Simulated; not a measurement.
# Pt2FCd, r2SCAN with spin-orbit coupling: a self-consistent calculation at fixed positions

Program: an electronic-structure code (development build), plane waves with its own PAW datasets. The cell is a known structure type with other elements put in, at an estimated volume. It was generated, and needn't be a real material.

## Input

Lengths are in Å, energies in eV and positions fractional. Keys for the starting density, mixing and convergence are left out.

```yaml
crystal:
  lattice:
    - [2.862578, 0.0, 0.0]
    - [0.0, 2.862578, 0.0]
    - [0.0, 0.0, 7.146574]
  atoms:
    - { symbol: Pt, position: [0.5, 0.5, 0.23] }
    - { symbol: Pt, position: [0.5, 0.5, 0.77] }
    - { symbol: F, position: [0.0, 0.0, 0.0] }
    - { symbol: Cd, position: [0.0, 0.0, 0.5] }
kpoints:
  mp_grid: { grid: [6, 6, 3], shift: [0.5, 0.5, 0.5] }
magnetization:
  noncollinear: true
  spin_orbit: true
scf:
  occupations: { method: fermi_dirac, width: 0.028 }
hamiltonian:
  pseudopotentials: { kind: paw_fr }
  xc: r2scan
basis:
  ecutwfc: 500
```

## Result

- Free energy: -34091.4746 eV per cell, -8522.8687 eV per atom (its zero depends on the PAW datasets)
- Energy extrapolated to zero smearing: -34091.4697 eV per cell
- Valence electrons: 63
- k-points at the start of the run: 12
- Spin: spinor wavefunctions, with every site's spin moment under 0.01 μB

Electrons near each atom are the smooth valence density's integral over a sphere (radii in Å: Pt 1.40, F 0.96, Cd 1.40). The spheres may overlap, only waves up to 11 Å⁻¹ are summed, and the values aren't ionic charges.

| Atom | Electrons |
|---|---|
| Pt 1 | 16.85 |
| Pt 2 | 16.85 |
| F 3 | 6.65 |
| Cd 4 | 19.01 |

Long-wave Fourier components of the smooth valence density, as its integral over the cell times exp(-iG·r), in electrons:

| h k l | d, Å | Re | Im |
|---|---|---|---|
| 0 0 1 | 7.147 | -7.66 | 0.00 |
| 0 0 2 | 3.573 | -3.46 | 0.00 |
| 0 1 0 | 2.863 | -2.45 | 0.00 |
| 1 0 0 | 2.863 | -2.45 | 0.00 |
| 0 1 1 | 2.657 | -9.51 | 0.00 |
| 0 1 -1 | 2.657 | -9.51 | 0.00 |
| 1 0 1 | 2.657 | -9.51 | 0.00 |
| 1 0 -1 | 2.657 | -9.51 | 0.00 |
| 0 0 3 | 2.382 | -12.3 | 0.00 |
| 0 1 2 | 2.234 | 29.8 | 0.00 |
| 0 1 -2 | 2.234 | 29.8 | 0.00 |
| 1 0 2 | 2.234 | 29.8 | 0.00 |
| 1 0 -2 | 2.234 | 29.8 | 0.00 |
| 1 1 0 | 2.024 | 26.6 | 0.00 |

This state isn't known to be the ground state.
